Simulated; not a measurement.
# Pb4Fe3O7Cl, PBE: a self-consistent calculation at fixed positions

Program: an electronic-structure code (development build), plane waves with its own PAW datasets. The cell is a crystal's, with a point defect. It was generated, and needn't be a real material.

## Input

Lengths are in Å, energies in eV and positions fractional. Keys for the starting density, mixing and convergence are left out.

```yaml
crystal:
  lattice:
    - [4.001691, -0.007539, -0.00773]
    - [-0.007539, 3.919008, 0.006609]
    - [-0.03019, 0.025812, 15.284665]
  atoms:
    - { symbol: Pb, position: [0.000337, 0.004008, 0.000358], spin: 0.0 }
    - { symbol: Pb, position: [0.008525, 0.9914, 0.235116], spin: 0.0 }
    - { symbol: Pb, position: [0.998081, 0.006041, 0.503061], spin: 0.0 }
    - { symbol: Pb, position: [0.993783, 0.0019, 0.742146], spin: 0.0 }
    - { symbol: Fe, position: [0.507014, 0.499615, 0.365566], spin: 4.0 }
    - { symbol: Fe, position: [0.505207, 0.504145, 0.617773], spin: -4.0 }
    - { symbol: Fe, position: [0.495079, 0.495159, 0.873793], spin: 4.0 }
    - { symbol: O, position: [0.998472, 0.508036, 0.337212], spin: 0.0 }
    - { symbol: O, position: [0.498845, 0.50234, 0.476767], spin: 0.0 }
    - { symbol: O, position: [0.504365, 0.004232, 0.602871], spin: 0.0 }
    - { symbol: O, position: [0.012417, 0.499971, 0.605593], spin: 0.0 }
    - { symbol: O, position: [0.499862, 0.499653, 0.746819], spin: 0.0 }
    - { symbol: O, position: [0.491335, 0.99724, 0.915194], spin: 0.0 }
    - { symbol: O, position: [0.995376, 0.500422, 0.912753], spin: 0.0 }
    - { symbol: Cl, position: [0.494949, 0.498203, 0.120728], spin: 0.0 }
kpoints:
  mp_grid: { grid: [5, 5, 2], shift: [0.0, 0.0, 0.0] }
magnetization:
  spin_polarized: true
scf:
  occupations: { method: fermi_dirac }
hamiltonian:
  pseudopotentials: { kind: paw }
  xc: pbe
total_charge: -2
basis:
  ecutwfc: 420
```

## Result

- Free energy: -66094.5238 eV per cell, -4406.3016 eV per atom (its zero depends on the PAW datasets)
- Energy extrapolated to zero smearing: -66094.3546 eV per cell
- Valence electrons: 155
- k-points at the start of the run: 26
- Spin: collinear
- Total spin moment of the cell: about 3.8 μB

Electrons near each atom are the smooth valence density's integral over a sphere (radii in Å: Pb 1.40, Fe 1.40, O 0.95, Cl 1.28). The spheres may overlap, only waves up to 11 Å⁻¹ are summed, and the values aren't ionic charges. The spin moments are the program's own, from other spheres that don't overlap.

| Atom | Electrons | Spin moment, μB |
|---|---|---|
| Pb 1 | 12.01 | 0.01 |
| Pb 2 | 11.94 | 0.00 |
| Pb 3 | 11.91 | -0.01 |
| Pb 4 | 11.82 | -0.01 |
| Fe 5 | 16.15 | 2.58 |
| Fe 6 | 16.18 | -3.06 |
| Fe 7 | 15.79 | 3.17 |
| O 8 | 5.60 | 0.10 |
| O 9 | 5.73 | 0.17 |
| O 10 | 5.68 | -0.12 |
| O 11 | 5.67 | -0.11 |
| O 12 | 5.65 | 0.06 |
| O 13 | 5.66 | 0.14 |
| O 14 | 5.66 | 0.13 |
| Cl 15 | 6.24 | 0.01 |

Long-wave Fourier components of the smooth valence density, as its integral over the cell times exp(-iG·r), in electrons:

| h k l | d, Å | Re | Im |
|---|---|---|---|
| 0 0 1 | 15.284 | -13.8 | 19.0 |
| 0 0 2 | 7.642 | 5.54 | 10.2 |
| 0 0 3 | 5.095 | 9.28 | 21.6 |
| 1 0 0 | 4.002 | -11.0 | 0.02 |
| 0 1 0 | 3.919 | -21.0 | -0.05 |
| 1 0 -1 | 3.875 | 8.82 | 12.1 |
| 1 0 1 | 3.868 | 8.29 | -14.4 |
| 0 0 4 | 3.821 | -14.5 | 0.65 |
| 0 1 1 | 3.799 | 14.5 | -5.44 |
| 0 1 -1 | 3.793 | 12.8 | 4.70 |
| 1 0 -2 | 3.551 | -1.58 | 7.72 |
| 1 0 2 | 3.539 | -1.79 | -7.69 |
| 0 1 2 | 3.492 | 3.50 | -17.2 |
| 0 1 -2 | 3.482 | 2.93 | 15.4 |

This state isn't known to be the ground state.
